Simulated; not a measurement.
# Fe2O2Cl2, PBE with spin-orbit coupling: a self-consistent calculation at fixed positions

Program: an electronic-structure code (development build), plane waves with its own PAW datasets. The cell is a known structure type with other elements put in, then strained and with its atoms displaced. It was generated, and needn't be a real material.

## Input

Lengths are in Å, energies in eV and positions fractional. Keys for the starting density, mixing and convergence are left out.

```yaml
crystal:
  lattice:
    - [3.627519, 0.001047, 0.000604]
    - [0.001045, 3.616482, -0.00103]
    - [0.001281, -0.002189, 7.684512]
  atoms:
    - { symbol: Fe, position: [0.972522, 0.465233, 0.087071], spin: 4, spin_axis: [0.00017, -0.00028, 1.0] }
    - { symbol: Fe, position: [0.496136, 0.01244, 0.933962], spin: 4, spin_axis: [0.00017, -0.00028, 1.0] }
    - { symbol: O, position: [0.012654, 0.008651, 0.932107] }
    - { symbol: O, position: [0.486121, 0.521805, 0.045588] }
    - { symbol: Cl, position: [0.001462, 0.996077, 0.294267] }
    - { symbol: Cl, position: [0.506482, 0.500941, 0.677522] }
kpoints:
  mp_grid: { grid: [5, 5, 3], shift: [0.5, 0.5, 0.0] }
magnetization:
  noncollinear: true
  spin_orbit: true
scf:
  occupations: { method: fermi_dirac }
hamiltonian:
  pseudopotentials: { kind: paw_fr }
  xc: pbe
basis:
  ecutwfc: 420
```

## Result

- Free energy: -12254.8362 eV per cell, -2042.4727 eV per atom (its zero depends on the PAW datasets)
- Energy extrapolated to zero smearing: -12254.7614 eV per cell
- Valence electrons: 58
- k-points at the start of the run: 75
- Spin: spinor wavefunctions
- Total spin moment of the cell: about (-4.3, 0.9, 0.1) μB

Electrons near each atom are the smooth valence density's integral over a sphere (radii in Å: Fe 1.40, O 0.95, Cl 1.28). The spheres may overlap, only waves up to 11 Å⁻¹ are summed, and the values aren't ionic charges. The spin moments are the program's own, under a smooth weight round each atom that overlaps its neighbours', so an atom can show some of a neighbour's spin and they needn't add up to the total.

| Atom | Electrons | Spin moment (x, y, z), μB |
|---|---|---|
| Fe 1 | 16.15 | -2.27, -1.88, -1.00 |
| Fe 2 | 16.36 | -1.25, 2.54, 1.03 |
| O 3 | 5.75 | -0.41, 0.38, 0.14 |
| O 4 | 5.79 | -0.53, -0.04, -0.06 |
| Cl 5 | 6.20 | -0.15, -0.11, -0.06 |
| Cl 6 | 6.08 | -0.09, 0.18, 0.07 |

Long-wave Fourier components of the smooth valence density, as its integral over the cell times exp(-iG·r), in electrons:

| h k l | d, Å | Re | Im |
|---|---|---|---|
| 0 0 1 | 7.684 | 32.5 | -1.33 |
| 0 0 2 | 3.842 | 15.0 | -2.13 |
| 1 0 0 | 3.627 | -0.12 | 1.15 |
| 0 1 0 | 3.616 | 0.29 | -3.12 |
| 1 0 1 | 3.281 | 0.63 | -14.1 |
| 1 0 -1 | 3.280 | -1.46 | 15.4 |
| 0 1 -1 | 3.273 | 1.99 | -9.29 |
| 0 1 1 | 3.272 | 0.78 | 3.92 |
| 1 0 2 | 2.638 | -1.79 | -7.94 |
| 1 0 -2 | 2.637 | -5.67 | 8.14 |
| 0 1 -2 | 2.634 | 1.93 | -26.9 |
| 0 1 2 | 2.633 | 0.01 | 24.2 |
| 1 1 0 | 2.562 | -6.43 | -4.20 |
| 0 0 3 | 2.562 | 10.8 | 1.49 |

This state isn't known to be the ground state.
